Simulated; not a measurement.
# ClLuO4Bi2, a composed functional: a self-consistent calculation at fixed positions

Program: an electronic-structure code (development build), plane waves with its own PAW datasets. The cell is strained, with displaced atoms. It was generated, and needn't be a real material.

## Input

Lengths are in Å, energies in eV and positions fractional. Keys for the starting density, mixing and convergence are left out.

```yaml
crystal:
  lattice:
    - [3.860976, 0.007151, 0.000592]
    - [0.007151, 3.866584, -0.003249]
    - [0.001371, -0.007526, 8.940584]
  atoms:
    - { symbol: Cl, position: [0.005514, 0.037504, 0.511679] }
    - { symbol: Lu, position: [0.018057, 0.970133, 0.002478] }
    - { symbol: O, position: [0.52088, 0.048937, 0.850186] }
    - { symbol: O, position: [0.035259, 0.49399, 0.862531] }
    - { symbol: O, position: [0.554743, 0.937623, 0.164784] }
    - { symbol: O, position: [0.009402, 0.526812, 0.171266] }
    - { symbol: Bi, position: [0.52354, 0.425105, 0.731653] }
    - { symbol: Bi, position: [0.479362, 0.616667, 0.283853] }
kpoints:
  mp_grid: { grid: [3, 3, 1], shift: [0, 0, 0] }
magnetization:
  spin_polarized: false
scf:
  occupations: { method: gaussian, width: 0.057 }
hamiltonian:
  pseudopotentials: { kind: paw }
  xc:
    exchange: pbe
    correlation: pbe
    exx: { coeff: 0.336, omega: 0.181 }
basis:
  ecutwfc: 420
```

## Result

The hybrid ran on the mesh above. Its free energy and density were then corrected to a 5×5×2 mesh, by adding the change that a PBE run showed between the two meshes.

- Free energy: -42886.0977 eV per cell, -5360.7622 eV per atom (its zero depends on the PAW datasets)
- Valence electrons: 86
- k-points at the start of the run: 5
- Spin: not polarised

Electrons near each atom are the smooth valence density's integral over a sphere (radii in Å: Cl 1.28, Lu 1.40, O 0.95, Bi 1.40). The spheres may overlap, only waves up to 11 Å⁻¹ are summed, and the values aren't ionic charges.

| Atom | Electrons |
|---|---|
| Cl 1 | 6.23 |
| Lu 2 | 22.83 |
| O 3 | 5.94 |
| O 4 | 5.77 |
| O 5 | 6.11 |
| O 6 | 5.78 |
| Bi 7 | 13.14 |
| Bi 8 | 13.70 |

Long-wave Fourier components of the smooth valence density, as its integral over the cell times exp(-iG·r), in electrons:

| h k l | d, Å | Re | Im |
|---|---|---|---|
| 0 0 1 | 8.941 | 25.6 | -0.71 |
| 0 0 2 | 4.470 | -2.52 | 1.81 |
| 0 1 0 | 3.867 | 7.01 | 5.72 |
| 1 0 0 | 3.861 | 4.98 | -1.21 |
| 0 1 -1 | 3.551 | 2.54 | 4.98 |
| 0 1 1 | 3.547 | 30.1 | 3.09 |
| 1 0 1 | 3.545 | 16.6 | -2.24 |
| 1 0 -1 | 3.544 | 18.6 | -0.77 |
| 0 0 3 | 2.980 | 3.74 | 2.89 |
| 0 1 -2 | 2.927 | 30.7 | 2.44 |
| 1 0 2 | 2.922 | 36.8 | -5.27 |
| 0 1 2 | 2.922 | 32.3 | -1.90 |
| 1 0 -2 | 2.921 | 32.5 | -0.47 |
| 1 1 0 | 2.737 | 15.2 | 2.02 |

This state isn't known to be the ground state.
